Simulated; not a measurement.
# NaOCN, PBE0: a self-consistent calculation at fixed positions

Program: an electronic-structure code (development build), plane waves with its own PAW datasets. The cell is strained, with displaced atoms. It was generated, and needn't be a real material.

## Input

Lengths are in Å, energies in eV and positions fractional. Keys for the starting density, mixing and convergence are left out.

```yaml
crystal:
  lattice:
    - [1.094418, -3.281288, 0.085208]
    - [-0.026667, 1.906527, -3.010823]
    - [4.258693, 3.380775, 0.0247]
  atoms:
    - { symbol: Na, position: [0.498782, 0.496132, 0.502838] }
    - { symbol: O, position: [0.924775, 0.083531, 0.761401] }
    - { symbol: C, position: [0.993757, 0.006603, 0.987439] }
    - { symbol: "N", position: [0.076858, 0.921089, 0.227634] }
kpoints:
  mp_grid: { grid: [4, 4, 2], shift: [0, 0, 0] }
magnetization:
  spin_polarized: false
scf:
  occupations: { method: fermi_dirac }
hamiltonian:
  pseudopotentials: { kind: paw }
  xc: pbe0
basis:
  ecutwfc: 420
```

## Result

The hybrid ran on the mesh above. Its free energy and density were then corrected to a 6×6×4 mesh, by adding the change that a PBE run showed between the two meshes.

- Free energy: -2689.8085 eV per cell, -672.4521 eV per atom (its zero depends on the PAW datasets)
- Valence electrons: 24
- k-points at the start of the run: 20
- Spin: not polarised

Electrons near each atom are the smooth valence density's integral over a sphere (radii in Å: Na 1.40, O 0.95, C 1.06, N 1.02). The spheres may overlap, only waves up to 11 Å⁻¹ are summed, and the values aren't ionic charges.

| Atom | Electrons |
|---|---|
| Na 1 | 8.37 |
| O 2 | 6.19 |
| C 3 | 5.87 |
| N 4 | 5.33 |

Long-wave Fourier components of the smooth valence density, as its integral over the cell times exp(-iG·r), in electrons:

| h k l | d, Å | Re | Im |
|---|---|---|---|
| 0 0 1 | 5.029 | -3.77 | 1.22 |
| 1 -1 -1 | 3.011 | 2.52 | -0.64 |
| 0 1 0 | 2.973 | 2.33 | -0.83 |
| 1 0 0 | 2.866 | 2.28 | 0.45 |
| 1 -1 0 | 2.840 | 12.7 | 0.92 |
| 0 1 1 | 2.785 | 12.7 | 1.02 |
| 1 0 -1 | 2.755 | 12.4 | -0.91 |
| 0 0 2 | 2.514 | 1.04 | -0.39 |
| 1 -1 -2 | 2.386 | 5.14 | -0.80 |
| 0 1 -1 | 2.381 | 4.94 | -0.72 |
| 1 0 1 | 2.289 | 5.05 | 0.97 |
| 1 -1 1 | 2.148 | -8.76 | 0.82 |
| 1 0 -2 | 2.127 | -8.68 | -0.70 |
| 0 1 2 | 2.114 | -8.52 | 0.64 |

This state isn't known to be the ground state.
